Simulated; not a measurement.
# H7Cl2N4Zn, r2SCAN: a self-consistent calculation at fixed positions

Program: an electronic-structure code (development build), plane waves with its own PAW datasets. The cell is a crystal's, with a point defect. It was generated, and needn't be a real material.

## Input

Lengths are in Å, energies in eV and positions fractional. Keys for the starting density, mixing and convergence are left out.

```yaml
crystal:
  lattice:
    - [4.633998, 4.082707, -0.042248]
    - [4.657474, -4.109354, -0.015821]
    - [1.168565, 0.01, -4.079977]
  atoms:
    - { symbol: H, position: [0.316769, 0.000318, 0.490582] }
    - { symbol: H, position: [0.997554, 0.680698, 0.545522] }
    - { symbol: H, position: [0.994072, 0.315278, 0.472049] }
    - { symbol: Cl, position: [0.288582, 0.282668, 0.00692] }
    - { symbol: Cl, position: [0.718962, 0.712895, 0.024385] }
    - { symbol: "N", position: [0.237865, 0.854612, 0.608927] }
    - { symbol: "N", position: [0.13554, 0.75229, 0.38804] }
    - { symbol: "N", position: [0.767512, 0.15147, 0.380827] }
    - { symbol: "N", position: [0.857156, 0.244789, 0.605516] }
    - { symbol: H, position: [0.379691, 0.734266, 0.690259] }
    - { symbol: H, position: [0.260848, 0.618845, 0.350674] }
    - { symbol: H, position: [0.617025, 0.257012, 0.339973] }
    - { symbol: H, position: [0.723156, 0.400423, 0.668324] }
    - { symbol: Zn, position: [0.990094, 0.004403, 0.99883] }
kpoints:
  mp_grid: { grid: [3, 3, 5], shift: [0.0, 0.0, 0.0] }
magnetization:
  spin_polarized: false
scf:
  occupations: { method: tetrahedron }
  lower_state_search: "off"
hamiltonian:
  pseudopotentials: { kind: paw }
  xc: r2scan
basis:
  ecutwfc: 500
```

## Result

- Free energy: -7146.0571 eV per cell, -510.4326 eV per atom (its zero depends on the PAW datasets)
- Valence electrons: 53
- k-points at the start of the run: 23
- Spin: not polarised

Electrons near each atom are the smooth valence density's integral over a sphere (radii in Å: H 0.66, Cl 1.28, N 1.02, Zn 1.40). The spheres may overlap, only waves up to 11 Å⁻¹ are summed, and the values aren't ionic charges.

| Atom | Electrons |
|---|---|
| H 1 | 0.88 |
| H 2 | 0.91 |
| H 3 | 0.97 |
| Cl 4 | 6.19 |
| Cl 5 | 6.19 |
| N 6 | 5.25 |
| N 7 | 5.31 |
| N 8 | 5.04 |
| N 9 | 5.29 |
| H 10 | 0.75 |
| H 11 | 0.86 |
| H 12 | 0.83 |
| H 13 | 0.65 |
| Zn 14 | 11.08 |

Long-wave Fourier components of the smooth valence density, as its integral over the cell times exp(-iG·r), in electrons:

| h k l | d, Å | Re | Im |
|---|---|---|---|
| 0 1 0 | 6.054 | 12.5 | -0.24 |
| 1 0 0 | 6.011 | 14.6 | 0.09 |
| 1 1 0 | 4.458 | 15.1 | -0.22 |
| 1 -1 0 | 4.096 | 4.87 | -0.35 |
| 0 0 1 | 4.072 | 3.95 | -1.10 |
| 1 0 1 | 3.725 | 4.02 | 1.11 |
| 0 1 1 | 3.715 | 4.70 | -0.20 |
| 1 1 1 | 3.544 | -1.59 | 1.68 |
| 0 1 -1 | 3.121 | 3.56 | -0.41 |
| 1 0 -1 | 3.103 | 1.33 | 1.04 |
| 0 2 0 | 3.027 | -7.79 | -0.67 |
| 2 0 0 | 3.005 | -6.12 | 1.79 |
| 1 -1 1 | 2.897 | 23.7 | 0.69 |
| 1 -1 -1 | 2.878 | 22.9 | 1.50 |

This state isn't known to be the ground state.
